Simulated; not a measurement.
# Mn4P6I2, a composed functional +U: a self-consistent calculation at fixed positions

Program: an electronic-structure code (development build), plane waves with its own PAW datasets. The cell is a known structure type with other elements put in, then strained and with its atoms displaced. It was generated, and needn't be a real material.

## Input

Lengths are in Å, energies in eV and positions fractional. Keys for the starting density, mixing and convergence are left out.

```yaml
crystal:
  lattice:
    - [3.919195, 4.329773, -0.014836]
    - [3.799685, -4.224232, -0.026476]
    - [1.235067, 0.007143, -7.022068]
  atoms:
    - { symbol: Mn, position: [0.178062, 0.8455, 0.969825] }
    - { symbol: Mn, position: [0.870696, 0.178019, 0.498751] }
    - { symbol: Mn, position: [0.646351, 0.33193, 0.903118] }
    - { symbol: Mn, position: [0.351427, 0.67727, 0.439317] }
    - { symbol: P, position: [0.17907, 0.071684, 0.652353] }
    - { symbol: P, position: [0.045417, 0.199792, 0.156451] }
    - { symbol: P, position: [0.051444, 0.483189, 0.948599] }
    - { symbol: P, position: [0.477067, 0.034004, 0.448328] }
    - { symbol: P, position: [0.434192, 0.35863, 0.241402] }
    - { symbol: P, position: [0.35047, 0.401338, 0.708949] }
    - { symbol: I, position: [0.596147, 0.89774, 0.91595] }
    - { symbol: I, position: [0.897277, 0.638156, 0.445356] }
kpoints:
  mp_grid: { grid: [3, 3, 3], shift: [0.5, 0.5, 0.0] }
magnetization:
  spin_polarized: false
scf:
  occupations: { method: fermi_dirac, width: 0.0214 }
  lower_state_search: "off"
hamiltonian:
  pseudopotentials: { kind: paw }
  xc: { exchange: { pbe: 0.44, rpbe: 0.56 }, correlation: pbe }
  hubbard:
    projectors: all-electron-ortho-atomic
    sites: [{ species: I, l: p, u_eff: 1.28 }]
basis:
  ecutwfc: 420
```

## Result

- Free energy: -35179.6357 eV per cell, -2931.6363 eV per atom (its zero depends on the PAW datasets)
- Energy extrapolated to zero smearing: -35179.6214 eV per cell
- Valence electrons: 124
- k-points at the start of the run: 14
- Spin: not polarised

Electrons near each atom are the smooth valence density's integral over a sphere (radii in Å: Mn 1.40, P 1.39, I 1.40). The spheres may overlap, only waves up to 11 Å⁻¹ are summed, and the values aren't ionic charges.

| Atom | Electrons |
|---|---|
| Mn 1 | 14.65 |
| Mn 2 | 14.44 |
| Mn 3 | 14.43 |
| Mn 4 | 14.72 |
| P 5 | 4.95 |
| P 6 | 4.65 |
| P 7 | 5.00 |
| P 8 | 5.05 |
| P 9 | 4.43 |
| P 10 | 4.78 |
| I 11 | 15.21 |
| I 12 | 15.12 |

Eigenvalues of the Hubbard occupation matrices (for one spin):

- I 11 5p: 0.79 0.83 0.87
- I 12 5p: 0.81 0.82 0.90

Long-wave Fourier components of the smooth valence density, as its integral over the cell times exp(-iG·r), in electrons:

| h k l | d, Å | Re | Im |
|---|---|---|---|
| 0 0 1 | 7.015 | -3.84 | 7.62 |
| 1 0 0 | 5.758 | -1.97 | 3.65 |
| 0 1 0 | 5.601 | 2.16 | 7.51 |
| 1 0 1 | 4.774 | -20.3 | -10.6 |
| 0 1 1 | 4.694 | 17.9 | 6.25 |
| 1 -1 0 | 4.276 | -21.9 | 0.21 |
| 1 0 -1 | 4.185 | -9.17 | 5.30 |
| 0 1 -1 | 4.117 | 6.34 | -7.49 |
| 1 1 0 | 3.796 | 18.0 | -2.97 |
| 1 -1 -1 | 3.656 | -6.64 | -12.0 |
| 1 -1 1 | 3.646 | -0.86 | -17.7 |
| 1 1 1 | 3.620 | -0.69 | 3.89 |
| 0 0 2 | 3.508 | 46.0 | 37.0 |
| 1 0 2 | 3.191 | -1.48 | -7.12 |

This state isn't known to be the ground state.
